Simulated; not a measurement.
# SmAl2Si2, r2SCAN: a self-consistent calculation at fixed positions

Program: an electronic-structure code (development build), plane waves with its own PAW datasets. The cell is strained, with displaced atoms. It was generated, and needn't be a real material.

## Input

Lengths are in Å, energies in eV and positions fractional. Keys for the starting density, mixing and convergence are left out.

```yaml
crystal:
  lattice:
    - [4.088677, 0.007141, 0.030428]
    - [-2.038154, 3.533168, -0.002959]
    - [0.048684, 0.022641, 6.642686]
  atoms:
    - { symbol: Sm, position: [0.998272, 0.006497, 0.992805] }
    - { symbol: Al, position: [0.327084, 0.664635, 0.638015] }
    - { symbol: Al, position: [0.665574, 0.341291, 0.35752] }
    - { symbol: Si, position: [0.322161, 0.654795, 0.260675] }
    - { symbol: Si, position: [0.665658, 0.323218, 0.736856] }
kpoints:
  mp_grid: { grid: [5, 5, 3], shift: [0.0, 0.0, 0.5] }
magnetization:
  spin_polarized: false
scf:
  occupations: { method: fermi_dirac }
  lower_state_search: standard
hamiltonian:
  pseudopotentials: { kind: paw }
  xc: r2scan
basis:
  ecutwfc: 500
```

## Result

- Free energy: -10614.1694 eV per cell, -2122.8339 eV per atom (its zero depends on the PAW datasets)
- Energy extrapolated to zero smearing: -10614.0957 eV per cell
- Valence electrons: 30
- k-points at the start of the run: 38
- Spin: not polarised

Electrons near each atom are the smooth valence density's integral over a sphere (radii in Å: Sm 1.40, Al 1.40, Si 1.40). The spheres may overlap, only waves up to 11 Å⁻¹ are summed, and the values aren't ionic charges.

| Atom | Electrons |
|---|---|
| Sm 1 | 13.80 |
| Al 2 | 2.30 |
| Al 3 | 2.29 |
| Si 4 | 3.66 |
| Si 5 | 3.68 |

Long-wave Fourier components of the smooth valence density, as the integral over the cell of the density times exp(-iG·r), in electrons:

| h k l | d, Å | Re | Im |
|---|---|---|---|
| 0 0 1 | 6.642 | 10.5 | 0.58 |
| 1 0 0 | 3.545 | 7.55 | 0.02 |
| 0 1 0 | 3.537 | 7.35 | -0.52 |
| 1 -1 0 | 3.534 | 7.35 | 0.55 |
| 0 0 2 | 3.321 | 6.26 | 0.82 |
| 1 0 1 | 3.149 | 8.04 | 0.45 |
| 1 -1 1 | 3.132 | 10.8 | 0.79 |
| 0 1 1 | 3.131 | 10.9 | 0.23 |
| 0 1 -1 | 3.113 | 8.01 | -0.95 |
| 1 -1 -1 | 3.108 | 8.05 | 0.17 |
| 1 0 -1 | 3.107 | 10.8 | -0.24 |
| 1 0 2 | 2.443 | 7.34 | 0.72 |
| 1 -1 2 | 2.432 | 7.28 | 0.97 |
| 0 1 2 | 2.429 | 7.31 | 0.37 |

This state isn't known to be the ground state. Spin polarisation was switched off, and a magnetic state may lie much lower.
